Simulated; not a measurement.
# Lu4Pd11Rh, PBE: a self-consistent calculation at fixed positions

Program: an electronic-structure code (development build), plane waves with its own PAW datasets. The cell is a crystal's, with a point defect. It was generated, and needn't be a real material.

## Input

Lengths are in Å, energies in eV and positions fractional. Keys for the starting density, mixing and convergence are left out.

```yaml
crystal:
  lattice:
    - [2.837234, 4.957139, 0.038761]
    - [-2.792828, 4.931501, 0.045585]
    - [-0.011403, 0.081373, 9.596184]
  atoms:
    - { symbol: Lu, position: [0.334871, 0.337859, 0.248304] }
    - { symbol: Lu, position: [0.682929, 0.668412, 0.745787] }
    - { symbol: Lu, position: [0.993581, 0.005304, 0.003495] }
    - { symbol: Lu, position: [0.981988, 0.017242, 0.500993] }
    - { symbol: Pd, position: [0.508441, 0.502353, 0.005638] }
    - { symbol: Pd, position: [0.486397, 0.998314, 0.501376] }
    - { symbol: Pd, position: [0.001461, 0.497621, 0.003844] }
    - { symbol: Pd, position: [0.508011, 0.488681, 0.495987] }
    - { symbol: Pd, position: [0.517406, 0.999006, 0.005782] }
    - { symbol: Pd, position: [0.994255, 0.505789, 0.499947] }
    - { symbol: Pd, position: [0.831514, 0.839064, 0.250128] }
    - { symbol: Pd, position: [0.173604, 0.660474, 0.751037] }
    - { symbol: Pd, position: [0.326207, 0.834687, 0.246982] }
    - { symbol: Pd, position: [0.181787, 0.159279, 0.750464] }
    - { symbol: Pd, position: [0.835776, 0.328297, 0.252442] }
    - { symbol: Rh, position: [0.66511, 0.156127, 0.752924] }
kpoints:
  mp_grid: { grid: [4, 4, 2], shift: [0.5, 0.5, 0.5] }
magnetization:
  spin_polarized: false
scf:
  occupations: { method: fermi_dirac }
  lower_state_search: "off"
hamiltonian:
  pseudopotentials: { kind: paw }
  xc: pbe
basis:
  ecutwfc: 420
```

## Result

- Free energy: -142046.3363 eV per cell, -8877.8960 eV per atom (its zero depends on the PAW datasets)
- Energy extrapolated to zero smearing: -142046.1375 eV per cell
- Valence electrons: 315
- k-points at the start of the run: 16
- Spin: not polarised

Electrons near each atom are the smooth valence density's integral over a sphere (radii in Å: Lu 1.40, Pd 1.40, Rh 1.40). The spheres may overlap, only waves up to 11 Å⁻¹ are summed, and the values aren't ionic charges.

| Atom | Electrons |
|---|---|
| Lu 1 | 23.08 |
| Lu 2 | 23.08 |
| Lu 3 | 23.09 |
| Lu 4 | 23.08 |
| Pd 5 | 17.38 |
| Pd 6 | 17.38 |
| Pd 7 | 17.38 |
| Pd 8 | 17.39 |
| Pd 9 | 17.39 |
| Pd 10 | 17.39 |
| Pd 11 | 17.40 |
| Pd 12 | 17.35 |
| Pd 13 | 17.38 |
| Pd 14 | 17.36 |
| Pd 15 | 17.41 |
| Rh 16 | 16.25 |

Long-wave Fourier components of the smooth valence density, as its integral over the cell times exp(-iG·r), in electrons:

| h k l | d, Å | Re | Im |
|---|---|---|---|
| 0 0 1 | 9.595 | 0.10 | -3.31 |
| 1 1 0 | 4.944 | 3.89 | 1.89 |
| 1 0 0 | 4.912 | 7.02 | 4.47 |
| 0 1 0 | 4.873 | 7.08 | -2.03 |
| 0 0 2 | 4.798 | 0.91 | -4.43 |
| 1 1 1 | 4.425 | 10.4 | -3.58 |
| 1 0 1 | 4.383 | -9.49 | 0.29 |
| 1 1 -1 | 4.364 | -9.58 | 8.41 |
| 0 1 1 | 4.364 | -11.4 | 2.20 |
| 1 0 -1 | 4.361 | 9.42 | -0.94 |
| 0 1 -1 | 4.327 | 12.5 | 0.95 |
| 1 1 2 | 3.473 | 18.0 | -0.87 |
| 1 0 2 | 3.443 | 15.8 | 6.59 |
| 0 1 2 | 3.437 | 17.5 | -4.92 |

This state isn't known to be the ground state.
